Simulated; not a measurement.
# AgHgN3O6, r2SCAN: a self-consistent calculation at fixed positions

Program: an electronic-structure code (development build), plane waves with its own PAW datasets. The cell is a known structure type with other elements put in, then strained and with its atoms displaced. It was generated, and needn't be a real material.

## Input

Lengths are in Å, energies in eV and positions fractional. Keys for the starting density, mixing and convergence are left out.

```yaml
crystal:
  lattice:
    - [5.368856, -0.029287, -0.009565]
    - [-0.029287, 5.386556, -0.008714]
    - [-0.009565, -0.008714, 5.36763]
  atoms:
    - { symbol: Ag, position: [0.998278, 0.998258, 0.002237] }
    - { symbol: Hg, position: [0.511045, 0.504453, 0.492738] }
    - { symbol: "N", position: [0.999593, 0.499463, 0.497029] }
    - { symbol: "N", position: [0.501562, 0.001452, 0.502743] }
    - { symbol: "N", position: [0.501492, 0.502386, 0.007949] }
    - { symbol: O, position: [0.001434, 0.243846, 0.501868] }
    - { symbol: O, position: [0.994154, 0.762759, 0.499006] }
    - { symbol: O, position: [0.502006, 0.002402, 0.234644] }
    - { symbol: O, position: [0.500189, 0.002077, 0.76351] }
    - { symbol: O, position: [0.237569, 0.500095, 0.999597] }
    - { symbol: O, position: [0.761438, 0.495108, 0.993351] }
kpoints:
  mp_grid: { grid: [4, 4, 4], shift: [0.5, 0.5, 0.0] }
magnetization:
  spin_polarized: false
scf:
  occupations: { method: fermi_dirac }
  lower_state_search: "off"
hamiltonian:
  pseudopotentials: { kind: paw }
  xc: r2scan
basis:
  ecutwfc: 500
```

## Result

- Free energy: -25968.5622 eV per cell, -2360.7784 eV per atom (its zero depends on the PAW datasets)
- Energy extrapolated to zero smearing: -25968.3425 eV per cell
- Valence electrons: 90
- k-points at the start of the run: 32
- Spin: not polarised

Electrons near each atom are the smooth valence density's integral over a sphere (radii in Å: Ag 1.40, Hg 1.40, N 1.02, O 0.95). The spheres may overlap, only waves up to 11 Å⁻¹ are summed, and the values aren't ionic charges.

| Atom | Electrons |
|---|---|
| Ag 1 | 17.64 |
| Hg 2 | 18.47 |
| N 3 | 5.08 |
| N 4 | 4.99 |
| N 5 | 5.03 |
| O 6 | 5.58 |
| O 7 | 5.52 |
| O 8 | 5.49 |
| O 9 | 5.55 |
| O 10 | 5.52 |
| O 11 | 5.55 |

Long-wave Fourier components of the smooth valence density, as its integral over the cell times exp(-iG·r), in electrons:

| h k l | d, Å | Re | Im |
|---|---|---|---|
| 0 1 0 | 5.386 | -4.14 | 0.35 |
| 1 0 0 | 5.369 | -3.98 | 1.66 |
| 0 0 1 | 5.368 | -3.80 | -0.98 |
| 1 -1 0 | 3.823 | 15.8 | -0.59 |
| 0 1 -1 | 3.808 | 16.0 | -0.90 |
| 1 0 -1 | 3.803 | 15.7 | -1.60 |
| 0 1 1 | 3.796 | 16.2 | 0.30 |
| 1 0 1 | 3.789 | 15.5 | -0.40 |
| 1 1 0 | 3.782 | 15.5 | -0.96 |
| 1 -1 -1 | 3.114 | 7.15 | 1.52 |
| 1 -1 1 | 3.114 | 7.38 | -0.42 |
| 1 1 -1 | 3.099 | 7.72 | 2.35 |
| 1 1 1 | 3.085 | 8.19 | 0.44 |
| 0 2 0 | 2.693 | 39.1 | -0.17 |

This state isn't known to be the ground state.
